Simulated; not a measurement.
# Zn4Y2, r2SCAN: a self-consistent calculation at fixed positions

Program: an electronic-structure code (development build), plane waves with its own PAW datasets. The cell is a known structure type with other elements put in, at an estimated volume. It was generated, and needn't be a real material.

## Input

Lengths are in Å, energies in eV and positions fractional. Keys for the starting density, mixing and convergence are left out.

```yaml
crystal:
  lattice:
    - [-2.226208, 3.489718, 3.815137]
    - [4.452416, 0.0, 0.0]
    - [2.226208, 3.489718, -3.815137]
  atoms:
    - { symbol: Zn, position: [0.205, 0.167, 0.871] }
    - { symbol: Zn, position: [0.629, 0.167, 0.295] }
    - { symbol: Zn, position: [0.795, 0.833, 0.129] }
    - { symbol: Zn, position: [0.371, 0.833, 0.705] }
    - { symbol: "Y", position: [0.81, 0.56, 0.69] }
    - { symbol: "Y", position: [0.19, 0.44, 0.31] }
kpoints:
  mp_grid: { grid: [4, 5, 4], shift: [0.5, 0.5, 0.5] }
magnetization:
  spin_polarized: false
scf:
  occupations: { method: fermi_dirac, width: 0.019 }
  lower_state_search: "off"
hamiltonian:
  pseudopotentials: { kind: paw }
  xc: r2scan
basis:
  ecutwfc: 500
```

## Result

- Free energy: -21024.5409 eV per cell, -3504.0901 eV per atom (its zero depends on the PAW datasets)
- Energy extrapolated to zero smearing: -21024.5391 eV per cell
- Valence electrons: 70
- k-points at the start of the run: 26
- Spin: not polarised

Electrons near each atom are the smooth valence density's integral over a sphere (radii in Å: Zn 1.40, Y 1.40). The spheres may overlap, only waves up to 11 Å⁻¹ are summed, and the values aren't ionic charges.

| Atom | Electrons |
|---|---|
| Zn 1 | 11.41 |
| Zn 2 | 11.41 |
| Zn 3 | 11.41 |
| Zn 4 | 11.41 |
| Y 5 | 8.85 |
| Y 6 | 8.85 |

Long-wave Fourier components of the smooth valence density, as its integral over the cell times exp(-iG·r), in electrons:

| h k l | d, Å | Re | Im |
|---|---|---|---|
| 0 0 1 | 5.150 | 2.58 | 0.00 |
| 1 0 0 | 5.150 | -2.58 | 0.00 |
| 0 1 0 | 3.846 | 6.67 | 0.00 |
| 1 -1 -1 | 3.846 | 6.69 | 0.00 |
| 1 0 -1 | 3.815 | -9.57 | 0.00 |
| 1 0 1 | 3.490 | 20.4 | 0.00 |
| 0 1 -1 | 2.676 | 12.6 | 0.00 |
| 1 1 0 | 2.676 | -12.6 | 0.00 |
| 1 -1 -2 | 2.676 | 12.6 | 0.00 |
| 2 -1 -1 | 2.676 | -12.6 | 0.00 |
| 0 1 2 | 2.584 | 21.6 | 0.00 |
| 1 1 1 | 2.584 | 21.6 | 0.00 |
| 1 -1 1 | 2.584 | 21.6 | 0.00 |
| 2 -1 0 | 2.584 | 21.6 | 0.00 |

This state isn't known to be the ground state.
